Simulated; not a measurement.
# SrP2Cd2, r2SCAN: a self-consistent calculation at fixed positions

Program: an electronic-structure code (development build), plane waves with its own PAW datasets. The cell is a known structure type with other elements put in, at an estimated volume, with no exact symmetry. It was generated, and needn't be a real material.

## Input

Lengths are in Å, energies in eV and positions fractional. Keys for the starting density, mixing and convergence are left out.

```yaml
crystal:
  lattice:
    - [0.00077817, 4.60930571, -0.00372569]
    - [4.60161217, 0.00077817, 0.0028999]
    - [2.29749734, 2.30979303, -5.86677872]
  atoms:
    - { symbol: Sr, position: [0.966965, 0.018681, 0.036542] }
    - { symbol: P, position: [0.376501, 0.373461, 0.257032] }
    - { symbol: P, position: [0.614407, 0.623046, 0.810352] }
    - { symbol: Cd, position: [0.745991, 0.167708, 0.50372] }
    - { symbol: Cd, position: [0.231836, 0.723837, 0.471786] }
kpoints:
  mp_grid: { grid: [4, 4, 3], shift: [0.5, 0.5, 0.0] }
magnetization:
  spin_polarized: false
scf:
  occupations: { method: cold, width: 0.1254 }
  lower_state_search: "off"
hamiltonian:
  pseudopotentials: { kind: paw }
  xc: r2scan
basis:
  ecutwfc: 500
```

## Result

- Free energy: -21611.2666 eV per cell, -4322.2533 eV per atom (its zero depends on the PAW datasets)
- Energy extrapolated to zero smearing: -21611.2647 eV per cell
- Valence electrons: 60
- k-points at the start of the run: 24
- Spin: not polarised

Electrons near each atom are the smooth valence density's integral over a sphere (radii in Å: Sr 1.40, P 1.39, Cd 1.40). The spheres may overlap, only waves up to 11 Å⁻¹ are summed, and the values aren't ionic charges.

| Atom | Electrons |
|---|---|
| Sr 1 | 7.96 |
| P 2 | 4.47 |
| P 3 | 4.31 |
| Cd 4 | 18.76 |
| Cd 5 | 18.77 |

Long-wave Fourier components of the smooth valence density, as the integral over the cell of the density times exp(-iG·r), in electrons:

| h k l | d, Å | Re | Im |
|---|---|---|---|
| 0 0 1 | 5.866 | -26.5 | -4.67 |
| 1 0 1 | 4.293 | -3.12 | 0.06 |
| 1 0 0 | 4.288 | 3.10 | 1.35 |
| 0 1 0 | 4.286 | 7.27 | 1.14 |
| 0 1 1 | 4.282 | -1.26 | -2.21 |
| 1 1 1 | 3.257 | -16.0 | -14.7 |
| 1 -1 0 | 3.256 | -17.7 | 9.10 |
| 1 0 2 | 2.985 | 12.3 | -0.31 |
| 0 1 -1 | 2.982 | -0.54 | -0.93 |
| 1 0 -1 | 2.980 | 7.52 | 2.39 |
| 0 1 2 | 2.978 | 4.66 | -3.39 |
| 0 0 2 | 2.933 | 26.7 | 3.46 |
| 1 -1 1 | 2.849 | 28.8 | -4.46 |
| 1 1 2 | 2.848 | 26.6 | 11.9 |

This state isn't known to be the ground state.
